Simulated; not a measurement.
# La2Ni2S2Au2, PBE: a self-consistent calculation at fixed positions

Program: an electronic-structure code (development build), plane waves with its own PAW datasets. The cell is a known structure type with other elements put in, then strained and with its atoms displaced. It was generated, and needn't be a real material.

## Input

Lengths are in Å, energies in eV and positions fractional. Keys for the starting density, mixing and convergence are left out.

```yaml
crystal:
  lattice:
    - [4.121624, -0.046126, -0.132]
    - [-0.046126, 4.336679, 0.055867]
    - [-0.264254, 0.111842, 8.745866]
  atoms:
    - { symbol: La, position: [0.257688, 0.260142, 0.157149] }
    - { symbol: La, position: [0.753554, 0.748038, 0.844045] }
    - { symbol: Ni, position: [0.740442, 0.261615, 0.499229], spin: 2, spin_axis: [-0.0302, 0.01278, 0.99946] }
    - { symbol: Ni, position: [0.250243, 0.744824, 0.502796], spin: -2, spin_axis: [-0.0302, 0.01278, 0.99946] }
    - { symbol: S, position: [0.751355, 0.244386, 0.998103] }
    - { symbol: S, position: [0.237348, 0.752891, 0.001951] }
    - { symbol: Au, position: [0.247505, 0.263232, 0.624812] }
    - { symbol: Au, position: [0.752846, 0.767233, 0.370505] }
kpoints:
  mp_grid: { grid: [5, 4, 2], shift: [0.0, 0.0, 0.5] }
magnetization:
  noncollinear: true
  spin_orbit: false
scf:
  occupations: { method: fermi_dirac }
hamiltonian:
  pseudopotentials: { kind: paw }
  xc: pbe
basis:
  ecutwfc: 420
```

## Result

- Free energy: -52284.6072 eV per cell, -6535.5759 eV per atom (its zero depends on the PAW datasets)
- Energy extrapolated to zero smearing: -52284.5091 eV per cell
- Valence electrons: 108
- k-points at the start of the run: 20
- Spin: spinor wavefunctions
- Total spin moment of the cell: about (0.0, 0.0, 0.0) μB

Electrons near each atom are the smooth valence density's integral over a sphere (radii in Å: La 1.40, Ni 1.38, S 1.32, Au 1.40). The spheres may overlap, only waves up to 11 Å⁻¹ are summed, and the values aren't ionic charges. The spin moments are the program's own, under a smooth weight round each atom that overlaps its neighbours', so an atom can show some of a neighbour's spin and they needn't add up to the total.

| Atom | Electrons | Spin moment (x, y, z), μB |
|---|---|---|
| La 1 | 8.58 | 0.00, 0.00, 0.00 |
| La 2 | 8.60 | 0.00, 0.00, 0.00 |
| Ni 3 | 17.91 | 0.00, 0.00, 0.02 |
| Ni 4 | 17.93 | 0.00, 0.00, 0.01 |
| S 5 | 5.86 | 0.00, 0.00, 0.00 |
| S 6 | 5.89 | 0.00, 0.00, 0.00 |
| Au 7 | 18.11 | 0.00, 0.00, 0.00 |
| Au 8 | 18.07 | 0.00, 0.00, 0.00 |

Long-wave Fourier components of the smooth valence density, as its integral over the cell times exp(-iG·r), in electrons:

| h k l | d, Å | Re | Im |
|---|---|---|---|
| 0 0 1 | 8.731 | -38.0 | -0.19 |
| 0 0 2 | 4.365 | 33.7 | -0.38 |
| 0 1 0 | 4.335 | -1.56 | 0.02 |
| 1 0 0 | 4.115 | -0.25 | 0.00 |
| 0 1 1 | 3.921 | 11.5 | -1.37 |
| 0 1 -1 | 3.845 | -8.90 | 2.02 |
| 1 0 -1 | 3.814 | -9.92 | 0.06 |
| 1 0 1 | 3.637 | 11.6 | 0.65 |
| 0 1 2 | 3.115 | -32.5 | 1.90 |
| 1 0 -2 | 3.091 | 32.1 | -0.95 |
| 0 1 -2 | 3.039 | 29.2 | -3.08 |
| 1 -1 0 | 3.016 | -1.06 | 0.65 |
| 1 1 0 | 2.954 | 1.50 | 3.21 |
| 0 0 3 | 2.910 | -12.4 | 1.34 |

This state isn't known to be the ground state.
